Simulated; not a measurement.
# Na2Cu2Te4, PBE: a self-consistent calculation at fixed positions

Program: an electronic-structure code (development build), plane waves with its own PAW datasets. The cell is a known structure type with other elements put in, then strained and with its atoms displaced. It was generated, and needn't be a real material.

## Input

Lengths are in Å, energies in eV and positions fractional. Keys for the starting density, mixing and convergence are left out.

```yaml
crystal:
  lattice:
    - [-3.830556, 3.950913, 3.443704]
    - [4.000418, -3.998868, 3.693281]
    - [3.833573, 4.001885, -3.498652]
  atoms:
    - { symbol: Na, position: [0.24593, 0.246597, 0.991312] }
    - { symbol: Na, position: [0.745902, 0.750832, 0.00256] }
    - { symbol: Cu, position: [0.752451, 0.243355, 0.497658] }
    - { symbol: Cu, position: [0.25447, 0.756896, 0.498649] }
    - { symbol: Te, position: [0.683871, 0.182584, 0.861124] }
    - { symbol: Te, position: [0.183672, 0.316239, 0.504489] }
    - { symbol: Te, position: [0.321274, 0.822446, 0.1473] }
    - { symbol: Te, position: [0.829989, 0.682848, 0.504243] }
kpoints:
  mp_grid: { grid: [4, 4, 3], shift: [0.5, 0.5, 0.0] }
magnetization:
  spin_polarized: false
scf:
  occupations: { method: gaussian, width: 0.2887 }
  lower_state_search: "off"
hamiltonian:
  pseudopotentials: { kind: paw }
  xc: pbe
basis:
  ecutwfc: 420
```

## Result

- Free energy: -44144.6693 eV per cell, -5518.0837 eV per atom (its zero depends on the PAW datasets)
- Energy extrapolated to zero smearing: -44144.5005 eV per cell
- Valence electrons: 120
- k-points at the start of the run: 24
- Spin: not polarised

Electrons near each atom are the smooth valence density's integral over a sphere (radii in Å: Na 1.40, Cu 1.40, Te 1.40). The spheres may overlap, only waves up to 11 Å⁻¹ are summed, and the values aren't ionic charges.

| Atom | Electrons |
|---|---|
| Na 1 | 8.20 |
| Na 2 | 8.20 |
| Cu 3 | 18.35 |
| Cu 4 | 18.37 |
| Te 5 | 14.02 |
| Te 6 | 14.00 |
| Te 7 | 14.04 |
| Te 8 | 14.01 |

Long-wave Fourier components of the smooth valence density, as its integral over the cell times exp(-iG·r), in electrons:

| h k l | d, Å | Re | Im |
|---|---|---|---|
| 0 0 1 | 5.582 | -29.0 | 0.20 |
| 1 -1 0 | 5.575 | -28.6 | 0.24 |
| 0 1 0 | 5.403 | 2.17 | -0.21 |
| 0 1 -1 | 5.345 | -2.71 | 0.22 |
| 1 0 0 | 5.273 | 0.45 | -0.32 |
| 1 0 -1 | 5.148 | -0.29 | 0.29 |
| 1 -1 1 | 3.976 | 17.7 | 1.71 |
| 1 -1 -1 | 3.914 | 17.9 | -1.17 |
| 1 1 -1 | 3.565 | -2.31 | 0.47 |
| 1 -2 1 | 3.217 | 29.9 | -1.57 |
| 1 -2 0 | 3.213 | -29.7 | 0.86 |
| 0 1 1 | 3.199 | 26.6 | -1.01 |
| 1 0 1 | 3.188 | -27.1 | 1.45 |
| 0 1 -2 | 3.163 | -26.7 | -1.17 |

This state isn't known to be the ground state.
